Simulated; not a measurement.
# Ni2Au4, PBE with spin-orbit coupling: a self-consistent calculation at fixed positions

Program: an electronic-structure code (development build), plane waves with its own PAW datasets. The cell is a known structure type with other elements put in, at an estimated volume. It was generated, and needn't be a real material.

## Input

Lengths are in Å, energies in eV and positions fractional. Keys for the starting density, mixing and convergence are left out.

```yaml
crystal:
  lattice:
    - [0.0, 0.0, 4.79871]
    - [3.110592, -3.110592, 2.399355]
    - [3.110592, 3.110592, -2.399355]
  atoms:
    - { symbol: Ni, position: [0.25, 0.0, 0.0] }
    - { symbol: Ni, position: [0.75, 0.0, 0.0] }
    - { symbol: Au, position: [0.66, 0.5, 0.82] }
    - { symbol: Au, position: [0.16, 0.18, 0.5] }
    - { symbol: Au, position: [0.34, 0.5, 0.18] }
    - { symbol: Au, position: [0.84, 0.82, 0.5] }
kpoints:
  mp_grid: { grid: [5, 4, 4], shift: [0.5, 0.0, 0.0] }
magnetization:
  noncollinear: true
  spin_orbit: true
scf:
  occupations: { method: fermi_dirac }
hamiltonian:
  pseudopotentials: { kind: paw_fr }
  xc: pbe
basis:
  ecutwfc: 420
```

## Result

- Free energy: -64426.6659 eV per cell, -10737.7777 eV per atom (its zero depends on the PAW datasets)
- Energy extrapolated to zero smearing: -64426.5775 eV per cell
- Valence electrons: 112
- k-points at the start of the run: 27
- Spin: spinor wavefunctions, with every site's spin moment under 0.01 μB

Electrons near each atom are the smooth valence density's integral over a sphere (radii in Å: Ni 1.38, Au 1.40). The spheres may overlap, only waves up to 11 Å⁻¹ are summed, and the values aren't ionic charges.

| Atom | Electrons |
|---|---|
| Ni 1 | 17.90 |
| Ni 2 | 17.90 |
| Au 3 | 17.88 |
| Au 4 | 17.88 |
| Au 5 | 17.88 |
| Au 6 | 17.88 |

Long-wave Fourier components of the smooth valence density, as its integral over the cell times exp(-iG·r), in electrons:

| h k l | d, Å | Re | Im |
|---|---|---|---|
| 0 1 0 | 4.399 | 14.1 | 0.00 |
| 0 0 1 | 4.399 | 14.1 | 0.00 |
| 0 1 1 | 3.111 | 7.11 | 0.00 |
| 0 1 -1 | 3.111 | 7.11 | 0.00 |
| 1 2 0 | 2.407 | -28.2 | 0.00 |
| 1 0 1 | 2.407 | -28.2 | 0.00 |
| 1 0 -2 | 2.407 | 28.2 | 0.00 |
| 1 1 1 | 2.407 | 28.2 | 0.00 |
| 1 1 -2 | 2.407 | -28.2 | 0.00 |
| 1 2 -1 | 2.407 | 28.2 | 0.00 |
| 1 -1 0 | 2.407 | 28.2 | 0.00 |
| 1 -1 -1 | 2.407 | -28.2 | 0.00 |
| 2 1 -1 | 2.399 | 12.9 | 0.00 |
| 0 2 0 | 2.200 | 28.6 | 0.00 |

This state isn't known to be the ground state.
